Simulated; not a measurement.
# Ge2O10Na2Ta2, PBE: a self-consistent calculation at fixed positions

Program: an electronic-structure code (development build), plane waves with its own PAW datasets. The cell is strained, with displaced atoms. It was generated, and needn't be a real material.

## Input

Lengths are in Å, energies in eV and positions fractional. Keys for the starting density, mixing and convergence are left out.

```yaml
crystal:
  lattice:
    - [3.551196, 4.632034, 0.021286]
    - [3.500967, -4.593478, 0.082112]
    - [3.102863, 0.063327, -6.61176]
  atoms:
    - { symbol: Ge, position: [0.32259, 0.709655, 0.746545] }
    - { symbol: Ge, position: [0.691171, 0.317374, 0.242019] }
    - { symbol: O, position: [0.290705, 0.879376, 0.896523] }
    - { symbol: O, position: [0.084061, 0.662838, 0.627179] }
    - { symbol: O, position: [0.705212, 0.115881, 0.10731] }
    - { symbol: O, position: [0.872693, 0.291439, 0.404975] }
    - { symbol: Na, position: [0.308768, 0.671655, 0.271108] }
    - { symbol: Na, position: [0.680831, 0.347748, 0.775063] }
    - { symbol: O, position: [0.036813, 0.931016, 0.23971] }
    - { symbol: O, position: [0.914767, 0.055326, 0.723528] }
    - { symbol: Ta, position: [0.987108, 0.981819, 0.986221] }
    - { symbol: Ta, position: [0.999909, 0.968617, 0.50368] }
    - { symbol: O, position: [0.611608, 0.732869, 0.596711] }
    - { symbol: O, position: [0.245912, 0.320723, 0.931038] }
    - { symbol: O, position: [0.376861, 0.219772, 0.364889] }
    - { symbol: O, position: [0.758994, 0.665222, 0.103225] }
kpoints:
  mp_grid: { grid: [4, 4, 3], shift: [0.0, 0.0, 0.0] }
magnetization:
  spin_polarized: false
scf:
  occupations: { method: fermi_dirac }
  lower_state_search: "off"
hamiltonian:
  pseudopotentials: { kind: paw }
  xc: pbe
basis:
  ecutwfc: 420
```

## Result

- Free energy: -37109.9617 eV per cell, -2319.3726 eV per atom (its zero depends on the PAW datasets)
- Energy extrapolated to zero smearing: -37109.9617 eV per cell
- Valence electrons: 132
- k-points at the start of the run: 26
- Spin: not polarised

Electrons near each atom are the smooth valence density's integral over a sphere (radii in Å: Ge 1.40, O 0.95, Na 1.40, Ta 1.40). The spheres may overlap, only waves up to 11 Å⁻¹ are summed, and the values aren't ionic charges.

| Atom | Electrons |
|---|---|
| Ge 1 | 14.70 |
| Ge 2 | 14.89 |
| O 3 | 5.87 |
| O 4 | 5.74 |
| O 5 | 5.82 |
| O 6 | 5.68 |
| Na 7 | 8.21 |
| Na 8 | 8.31 |
| O 9 | 5.82 |
| O 10 | 5.88 |
| Ta 11 | 12.10 |
| Ta 12 | 11.80 |
| O 13 | 5.77 |
| O 14 | 5.63 |
| O 15 | 5.81 |
| O 16 | 5.84 |

Long-wave Fourier components of the smooth valence density, as its integral over the cell times exp(-iG·r), in electrons:

| h k l | d, Å | Re | Im |
|---|---|---|---|
| 0 0 1 | 6.656 | 1.54 | -0.30 |
| 1 0 0 | 5.284 | 12.1 | 3.40 |
| 0 1 0 | 5.263 | 12.6 | 3.74 |
| 1 0 1 | 5.083 | 11.5 | 1.23 |
| 0 1 1 | 5.007 | -13.8 | -3.13 |
| 1 -1 0 | 4.612 | -1.97 | -3.94 |
| 1 -1 1 | 3.816 | -8.82 | -3.10 |
| 1 -1 -1 | 3.767 | 13.5 | -1.72 |
| 0 1 -1 | 3.593 | 19.5 | -3.12 |
| 1 0 -1 | 3.579 | -15.3 | -0.12 |
| 1 1 1 | 3.515 | 4.07 | 2.62 |
| 1 0 2 | 3.395 | 37.6 | -3.00 |
| 0 1 2 | 3.356 | 35.8 | 0.11 |
| 0 0 2 | 3.328 | -19.0 | 0.18 |

This state isn't known to be the ground state.
